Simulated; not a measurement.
# WSb2O6, r2SCANh: a self-consistent calculation at fixed positions

Program: an electronic-structure code (development build), plane waves with its own PAW datasets. The cell is a known structure type with other elements put in, at an estimated volume. It was generated, and needn't be a real material.

## Input

Lengths are in Å, energies in eV and positions fractional. Keys for the starting density, mixing and convergence are left out.

```yaml
crystal:
  lattice:
    - [5.325131, 0.0, 0.0]
    - [-2.66256, 4.611696, 0.0]
    - [0.0, 0.0, 4.769011]
  atoms:
    - { symbol: W, position: [0.0, 0.0, 0.0] }
    - { symbol: Sb, position: [0.33333, 0.66667, 0.5] }
    - { symbol: Sb, position: [0.66667, 0.33333, 0.5] }
    - { symbol: O, position: [0.3565, 0.0, 0.2677] }
    - { symbol: O, position: [0.0, 0.3565, 0.2677] }
    - { symbol: O, position: [0.6435, 0.6435, 0.2677] }
    - { symbol: O, position: [0.0, 0.6435, 0.7323] }
    - { symbol: O, position: [0.6435, 0.0, 0.7323] }
    - { symbol: O, position: [0.3565, 0.3565, 0.7323] }
kpoints:
  mp_grid: { grid: [2, 2, 2], shift: [0, 0, 0] }
magnetization:
  spin_polarized: false
scf:
  occupations: { method: fermi_dirac }
hamiltonian:
  pseudopotentials: { kind: paw }
  xc: r2scanh
basis:
  ecutwfc: 500
```

## Result

The hybrid ran on the mesh above. Its free energy and density were then corrected to a 4×4×4 mesh, by adding the change that an r2SCAN run showed between the two meshes.

- Free energy: -26797.6789 eV per cell, -2977.5199 eV per atom (its zero depends on the PAW datasets)
- Valence electrons: 80
- k-points at the start of the run: 4
- Spin: not polarised

Electrons near each atom are the smooth valence density's integral over a sphere (radii in Å: W 1.40, Sb 1.40, O 0.95). The spheres may overlap, only waves up to 11 Å⁻¹ are summed, and the values aren't ionic charges.

| Atom | Electrons |
|---|---|
| W 1 | 11.92 |
| Sb 2 | 13.62 |
| Sb 3 | 13.62 |
| O 4 | 5.75 |
| O 5 | 5.75 |
| O 6 | 5.75 |
| O 7 | 5.75 |
| O 8 | 5.75 |
| O 9 | 5.75 |

Long-wave Fourier components of the smooth valence density, as the integral over the cell of the density times exp(-iG·r), in electrons:

| h k l | d, Å | Re | Im |
|---|---|---|---|
| 0 0 1 | 4.769 | -16.0 | 0.00 |
| 0 1 0 | 4.612 | -3.75 | 0.00 |
| 1 -1 0 | 4.612 | -3.75 | 0.00 |
| 1 0 0 | 4.612 | -3.75 | 0.00 |
| 0 1 1 | 3.315 | 17.6 | 0.00 |
| 0 1 -1 | 3.315 | 17.6 | 0.00 |
| 1 0 1 | 3.315 | 17.6 | 0.00 |
| 1 0 -1 | 3.315 | 17.6 | 0.00 |
| 1 -1 1 | 3.315 | 17.6 | 0.00 |
| 1 -1 -1 | 3.315 | 17.6 | 0.00 |
| 1 -2 0 | 2.663 | 9.77 | 0.00 |
| 1 1 0 | 2.663 | 9.77 | 0.00 |
| 2 -1 0 | 2.663 | 9.77 | 0.00 |
| 0 0 2 | 2.385 | -1.61 | 0.00 |

This state isn't known to be the ground state.
